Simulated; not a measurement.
# Cl2Zr, HSE06: a self-consistent calculation at fixed positions

Program: an electronic-structure code (development build), plane waves with its own PAW datasets. The cell matches entry 1530902 of the Crystallography Open Database, at 1.002 times its volume per atom.

## Input

Lengths are in Å, energies in eV and positions fractional. Keys for the starting density, mixing and convergence are left out.

```yaml
crystal:
  lattice:
    - [1.6921491, 0.97696343, 6.46438982]
    - [-1.6921491, 0.97696343, 6.46438982]
    - [0.0, -1.95392687, 6.46438982]
  atoms:
    - { symbol: Cl, position: [0.421, 0.421, 0.421] }
    - { symbol: Zr, position: [0.0, 0.0, 0.0] }
    - { symbol: Cl, position: [0.246, 0.246, 0.246] }
kpoints:
  mp_grid: { grid: [4, 4, 4], shift: [0, 0, 0] }
magnetization:
  spin_polarized: false
scf:
  occupations: { method: gaussian, width: 0.0446 }
hamiltonian:
  pseudopotentials: { kind: paw }
  xc: hse06
basis:
  ecutwfc: 420
```

## Result

The hybrid ran on the mesh above. Its free energy and density were then corrected to a 6×6×6 mesh, by adding the change that a PBE run showed between the two meshes.

- Free energy: -6351.6557 eV per cell, -2117.2186 eV per atom (its zero depends on the PAW datasets)
- Valence electrons: 26
- k-points at the start of the run: 13
- Spin: not polarised

Electrons near each atom are the smooth valence density's integral over a sphere (radii in Å: Cl 1.28, Zr 1.40). The spheres may overlap, only waves up to 11 Å⁻¹ are summed, and the values aren't ionic charges.

| Atom | Electrons |
|---|---|
| Cl 1 | 6.33 |
| Zr 2 | 10.07 |
| Cl 3 | 6.33 |

Long-wave Fourier components of the smooth valence density, as its integral over the cell times exp(-iG·r), in electrons:

| h k l | d, Å | Re | Im |
|---|---|---|---|
| 1 1 1 | 6.464 | 9.07 | 0.00 |
| 2 2 2 | 3.232 | -1.08 | 0.05 |
| 0 1 0 | 2.898 | 2.75 | -4.82 |
| 0 0 1 | 2.898 | 2.75 | -4.82 |
| 1 0 0 | 2.898 | 2.75 | -4.82 |
| 0 1 1 | 2.805 | 3.92 | 2.42 |
| 1 0 1 | 2.805 | 3.92 | 2.42 |
| 1 1 0 | 2.805 | 3.92 | 2.42 |
| 1 2 1 | 2.508 | 6.10 | 2.66 |
| 1 1 2 | 2.508 | 6.10 | 2.66 |
| 2 1 1 | 2.508 | 6.10 | 2.66 |
| 1 2 2 | 2.338 | 6.14 | -3.59 |
| 2 1 2 | 2.338 | 6.14 | -3.59 |
| 2 2 1 | 2.338 | 6.14 | -3.59 |

This state isn't known to be the ground state.
